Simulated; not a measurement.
# ScTe, r2SCAN: a self-consistent calculation at fixed positions

Program: an electronic-structure code (development build), plane waves with its own PAW datasets. The cell is a known structure type with other elements put in, then strained and with its atoms displaced. It was generated, and needn't be a real material.

## Input

Lengths are in Å, energies in eV and positions fractional. Keys for the starting density, mixing and convergence are left out.

```yaml
crystal:
  lattice:
    - [-0.045984, 3.217276, 3.182953]
    - [3.008613, 0.026079, 3.110891]
    - [2.991588, 3.128189, 0.043104]
  atoms:
    - { symbol: Sc, position: [0.504072, 0.479885, 0.501252] }
    - { symbol: Te, position: [0.994209, 0.990834, 0.997503] }
kpoints:
  mp_grid: { grid: [5, 5, 5], shift: [0.5, 0.5, 0.5] }
magnetization:
  spin_polarized: false
scf:
  occupations: { method: fermi_dirac }
  lower_state_search: "off"
hamiltonian:
  pseudopotentials: { kind: paw }
  xc: r2scan
basis:
  ecutwfc: 500
```

## Result

- Free energy: -9137.7385 eV per cell, -4568.8693 eV per atom (its zero depends on the PAW datasets)
- Energy extrapolated to zero smearing: -9137.7050 eV per cell
- Valence electrons: 27
- k-points at the start of the run: 63
- Spin: not polarised

Electrons near each atom are the smooth valence density's integral over a sphere (radii in Å: Sc 1.40, Te 1.40). The spheres may overlap, only waves up to 11 Å⁻¹ are summed, and the values aren't ionic charges.

| Atom | Electrons |
|---|---|
| Sc 1 | 9.30 |
| Te 2 | 14.21 |

Long-wave Fourier components of the smooth valence density, as the integral over the cell of the density times exp(-iG·r), in electrons:

| h k l | d, Å | Re | Im |
|---|---|---|---|
| 1 0 0 | 3.659 | 3.75 | 0.60 |
| 1 1 1 | 3.587 | 3.66 | 0.53 |
| 0 1 0 | 3.550 | 3.71 | -0.28 |
| 0 0 1 | 3.525 | 3.65 | 0.23 |
| 1 0 1 | 3.158 | 16.3 | 0.28 |
| 1 1 0 | 3.124 | 16.1 | 1.56 |
| 0 1 1 | 3.022 | 15.6 | 1.43 |
| 2 1 1 | 2.262 | 11.7 | 1.34 |
| 1 -1 0 | 2.206 | 11.3 | -0.85 |
| 1 0 -1 | 2.182 | 11.2 | 0.06 |
| 0 1 -1 | 2.181 | 11.2 | 0.90 |
| 1 2 1 | 2.163 | 10.9 | 2.09 |
| 1 1 2 | 2.162 | 11.1 | 1.21 |
| 2 0 1 | 1.926 | 1.68 | 0.72 |

This state isn't known to be the ground state.
